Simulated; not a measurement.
# Dy2Te2, r2SCAN +U: a self-consistent calculation at fixed positions

Program: an electronic-structure code (development build), plane waves with its own PAW datasets. The cell is a known structure type with other elements put in, at an estimated volume. It was generated, and needn't be a real material.

## Input

Lengths are in Å, energies in eV and positions fractional. Keys for the starting density, mixing and convergence are left out.

```yaml
crystal:
  lattice:
    - [6.27608182, 3.13804091, 3.13804091]
    - [3.13804091, 6.27608182, 3.13804091]
    - [3.13804091, 3.13804091, 6.27608182]
  atoms:
    - { symbol: Dy, position: [0.0, 0.0, 0.0], spin: 4.0 }
    - { symbol: Dy, position: [0.5, 0.5, 0.5], spin: -4.0 }
    - { symbol: Te, position: [0.25, 0.25, 0.25] }
    - { symbol: Te, position: [0.75, 0.75, 0.75] }
kpoints:
  mp_grid: { grid: [5, 5, 5], shift: [0.5, 0.5, 0.5] }
magnetization:
  spin_polarized: true
scf:
  occupations: { method: fermi_dirac }
hamiltonian:
  pseudopotentials: { kind: paw }
  xc: r2scan
  hubbard:
    projectors: all-electron-ortho-atomic
    sites: [{ species: Dy, l: f, u_eff: 6.75 }]
basis:
  ecutwfc: 500
```

## Result

- Free energy: -35231.9934 eV per cell, -8807.9983 eV per atom (its zero depends on the PAW datasets)
- Energy extrapolated to zero smearing: -35231.9874 eV per cell
- Valence electrons: 72
- k-points at the start of the run: 63 (the crystal's symmetry wasn't imposed)
- Spin: collinear
- Total spin moment of the cell: about 0.0 μB

Electrons near each atom are the smooth valence density's integral over a sphere (radii in Å: Dy 1.40, Te 1.40). The spheres may overlap, only waves up to 11 Å⁻¹ are summed, and the values aren't ionic charges. The spin moments are the program's own, from other spheres that don't overlap.

| Atom | Electrons | Spin moment, μB |
|---|---|---|
| Dy 1 | 17.96 | 4.04 |
| Dy 2 | 17.96 | -4.04 |
| Te 3 | 14.35 | 0.00 |
| Te 4 | 14.35 | 0.00 |

Long-wave Fourier components of the smooth valence density, as its integral over the cell times exp(-iG·r), in electrons:

| h k l | d, Å | Re | Im |
|---|---|---|---|
| 0 1 1 | 3.623 | 6.74 | 0.00 |
| 2 2 2 | 3.623 | 6.75 | 0.00 |
| 1 0 1 | 3.623 | 6.75 | 0.00 |
| 1 1 0 | 3.623 | 6.75 | 0.00 |
| 1 1 2 | 3.138 | 46.0 | 0.00 |
| 1 2 1 | 3.138 | 46.0 | 0.00 |
| 2 1 1 | 3.138 | 46.0 | 0.00 |
| 1 0 -1 | 2.219 | 33.5 | 0.00 |
| 1 -1 0 | 2.219 | 33.5 | 0.00 |
| 2 3 3 | 2.219 | 33.5 | 0.00 |
| 0 1 -1 | 2.219 | 33.5 | 0.00 |
| 3 2 3 | 2.219 | 33.5 | 0.00 |
| 3 3 2 | 2.219 | 33.5 | 0.00 |
| 1 2 3 | 1.892 | 5.59 | 0.00 |

This state isn't known to be the ground state. An open f shell has many self-consistent states, and a run often ends in a higher one.
